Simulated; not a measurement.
# Cs2, a composed functional: a self-consistent calculation at fixed positions

Program: an electronic-structure code (development build), plane waves with its own PAW datasets. The cell is a known structure type with other elements put in, at an estimated volume. It was generated, and needn't be a real material.

## Input

Lengths are in Å, energies in eV and positions fractional. Keys for the starting density, mixing and convergence are left out.

```yaml
crystal:
  lattice:
    - [4.284728, 0.0, 0.0]
    - [-2.142364, 3.710685, 0.0]
    - [0.0, 0.0, 13.808432]
  atoms:
    - { symbol: Cs, position: [0.33333, 0.66667, 0.25] }
    - { symbol: Cs, position: [0.66666, 0.33333, 0.75] }
kpoints:
  mp_grid: { grid: [5, 5, 2], shift: [0.0, 0.0, 0.5] }
magnetization:
  spin_polarized: false
scf:
  occupations: { method: gaussian, width: 0.0452 }
  lower_state_search: "off"
hamiltonian:
  pseudopotentials: { kind: paw }
  xc: { exchange: r2scan, correlation: pbe }
basis:
  ecutwfc: 500
```

## Result

- Free energy: -11369.5981 eV per cell, -5684.7990 eV per atom (its zero depends on the PAW datasets)
- Energy extrapolated to zero smearing: -11369.5936 eV per cell
- Valence electrons: 18
- k-points at the start of the run: 5
- Spin: not polarised

Electrons near each atom are the smooth valence density's integral over a sphere (radii in Å: Cs 1.40). The spheres may overlap, only waves up to 11 Å⁻¹ are summed, and the values aren't ionic charges.

| Atom | Electrons |
|---|---|
| Cs 1 | 6.68 |
| Cs 2 | 6.68 |

Long-wave Fourier components of the smooth valence density, as its integral over the cell times exp(-iG·r), in electrons:

| h k l | d, Å | Re | Im |
|---|---|---|---|
| 0 0 2 | 6.904 | -13.7 | 0.00 |
| 1 0 0 | 3.711 | -4.16 | 0.00 |
| 1 -1 0 | 3.711 | -4.16 | 0.00 |
| 0 1 0 | 3.711 | -4.16 | 0.00 |
| 1 0 1 | 3.583 | -6.90 | 0.00 |
| 1 0 -1 | 3.583 | 6.90 | 0.00 |
| 1 -1 1 | 3.583 | 6.90 | 0.00 |
| 1 -1 -1 | 3.583 | -6.90 | 0.00 |
| 0 1 1 | 3.583 | 6.90 | 0.00 |
| 0 1 -1 | 3.583 | -6.90 | 0.00 |
| 0 0 4 | 3.452 | 7.89 | 0.00 |
| 1 0 2 | 3.268 | 3.48 | 0.00 |
| 1 0 -2 | 3.268 | 3.48 | 0.00 |
| 1 -1 2 | 3.268 | 3.48 | 0.00 |

This state isn't known to be the ground state.
